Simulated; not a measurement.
# Nb2Si6Re2, r2SCAN: a self-consistent calculation at fixed positions

Program: an electronic-structure code (development build), plane waves with its own PAW datasets. The cell is a known structure type with other elements put in, at an estimated volume. It was generated, and needn't be a real material.

## Input

Lengths are in Å, energies in eV and positions fractional. Keys for the starting density, mixing and convergence are left out.

```yaml
crystal:
  lattice:
    - [5.642014, 0.0, 0.0]
    - [-2.821007, 4.88613, 0.0]
    - [0.0, 0.0, 5.655334]
  atoms:
    - { symbol: Nb, position: [0.3333, 0.6667, 0.25] }
    - { symbol: Nb, position: [0.6666, 0.3333, 0.75] }
    - { symbol: Si, position: [0.774, 0.548, 0.25] }
    - { symbol: Si, position: [0.226, 0.774, 0.75] }
    - { symbol: Si, position: [0.452, 0.226, 0.25] }
    - { symbol: Si, position: [0.226, 0.452, 0.75] }
    - { symbol: Si, position: [0.774, 0.226, 0.25] }
    - { symbol: Si, position: [0.548, 0.774, 0.75] }
    - { symbol: Re, position: [0.0, 0.0, 0.0] }
    - { symbol: Re, position: [0.0, 0.0, 0.5] }
kpoints:
  mp_grid: { grid: [4, 4, 3], shift: [0.0, 0.0, 0.0] }
magnetization:
  spin_polarized: false
scf:
  occupations: { method: fermi_dirac }
  lower_state_search: "off"
hamiltonian:
  pseudopotentials: { kind: paw }
  xc: r2scan
basis:
  ecutwfc: 500
```

## Result

- Free energy: -34707.2266 eV per cell, -3470.7227 eV per atom (its zero depends on the PAW datasets)
- Energy extrapolated to zero smearing: -34707.1329 eV per cell
- Valence electrons: 80
- k-points at the start of the run: 14
- Spin: not polarised

Electrons near each atom are the smooth valence density's integral over a sphere (radii in Å: Nb 1.40, Si 1.40, Re 1.40). The spheres may overlap, only waves up to 11 Å⁻¹ are summed, and the values aren't ionic charges.

| Atom | Electrons |
|---|---|
| Nb 1 | 11.09 |
| Nb 2 | 11.09 |
| Si 3 | 4.69 |
| Si 4 | 4.69 |
| Si 5 | 4.69 |
| Si 6 | 4.69 |
| Si 7 | 4.69 |
| Si 8 | 4.69 |
| Re 9 | 13.67 |
| Re 10 | 13.67 |

Long-wave Fourier components of the smooth valence density, as its integral over the cell times exp(-iG·r), in electrons:

| h k l | d, Å | Re | Im |
|---|---|---|---|
| 0 1 0 | 4.886 | 10.4 | 0.00 |
| 1 0 0 | 4.886 | 10.4 | 0.00 |
| 1 -1 0 | 4.886 | 10.4 | 0.00 |
| 0 1 1 | 3.697 | 8.11 | 0.00 |
| 0 1 -1 | 3.697 | -8.11 | 0.00 |
| 1 0 1 | 3.697 | -8.11 | 0.00 |
| 1 0 -1 | 3.697 | 8.11 | 0.00 |
| 1 -1 1 | 3.697 | 8.11 | 0.00 |
| 1 -1 -1 | 3.697 | -8.11 | 0.00 |
| 0 0 2 | 2.828 | -2.94 | 0.00 |
| 1 1 0 | 2.821 | 28.4 | 0.00 |
| 1 -2 0 | 2.821 | 28.4 | 0.00 |
| 2 -1 0 | 2.821 | 28.4 | 0.01 |
| 0 1 2 | 2.447 | 18.8 | 0.00 |

This state isn't known to be the ground state.
